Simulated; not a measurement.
# Ti2S6, PBE: a self-consistent calculation at fixed positions

Program: an electronic-structure code (development build), plane waves with its own PAW datasets. The cell is strained, with displaced atoms. It was generated, and needn't be a real material.

## Input

Lengths are in Å, energies in eV and positions fractional. Keys for the starting density, mixing and convergence are left out.

```yaml
crystal:
  lattice:
    - [4.893318, 0.046575, -0.068042]
    - [0.031806, 3.3174, 0.069578]
    - [-1.266061, 0.167641, 8.762975]
  atoms:
    - { symbol: Ti, position: [0.271185, 0.239346, 0.158942] }
    - { symbol: Ti, position: [0.718647, 0.781641, 0.854171] }
    - { symbol: S, position: [0.457904, 0.264222, 0.674286] }
    - { symbol: S, position: [0.541427, 0.775644, 0.334741] }
    - { symbol: S, position: [0.752976, 0.259776, 0.05338] }
    - { symbol: S, position: [0.254169, 0.765956, 0.955175] }
    - { symbol: S, position: [0.885366, 0.265292, 0.673819] }
    - { symbol: S, position: [0.109495, 0.774108, 0.327083] }
kpoints:
  mp_grid: { grid: [4, 5, 2], shift: [0.5, 0.5, 0.5] }
magnetization:
  spin_polarized: false
scf:
  occupations: { method: fermi_dirac, width: 0.0303 }
  lower_state_search: "off"
hamiltonian:
  pseudopotentials: { kind: paw }
  xc: pbe
basis:
  ecutwfc: 420
```

## Result

- Free energy: -10419.0837 eV per cell, -1302.3855 eV per atom (its zero depends on the PAW datasets)
- Energy extrapolated to zero smearing: -10419.0837 eV per cell
- Valence electrons: 60
- k-points at the start of the run: 20
- Spin: not polarised

Electrons near each atom are the smooth valence density's integral over a sphere (radii in Å: Ti 1.40, S 1.32). The spheres may overlap, only waves up to 11 Å⁻¹ are summed, and the values aren't ionic charges.

| Atom | Electrons |
|---|---|
| Ti 1 | 11.19 |
| Ti 2 | 11.13 |
| S 3 | 5.42 |
| S 4 | 5.41 |
| S 5 | 5.45 |
| S 6 | 5.43 |
| S 7 | 5.40 |
| S 8 | 5.45 |

Long-wave Fourier components of the smooth valence density, as its integral over the cell times exp(-iG·r), in electrons:

| h k l | d, Å | Re | Im |
|---|---|---|---|
| 0 0 1 | 8.739 | 12.9 | -0.64 |
| 1 0 0 | 4.832 | -4.93 | -0.02 |
| 1 0 -1 | 4.542 | 14.5 | 1.03 |
| 0 0 2 | 4.369 | -8.32 | 0.41 |
| 1 0 1 | 3.972 | -15.3 | -0.20 |
| 1 0 -2 | 3.529 | 10.6 | 1.87 |
| 0 1 0 | 3.315 | 2.61 | -0.19 |
| 0 1 1 | 3.143 | -3.18 | 0.02 |
| 0 1 -1 | 3.057 | 5.46 | 0.61 |
| 1 0 2 | 3.014 | -7.55 | 0.34 |
| 0 0 3 | 2.913 | -1.06 | 1.00 |
| 1 1 0 | 2.766 | -7.30 | -0.20 |
| 1 -1 0 | 2.702 | 6.50 | 0.71 |
| 0 1 2 | 2.696 | -22.1 | 3.31 |

This state isn't known to be the ground state.
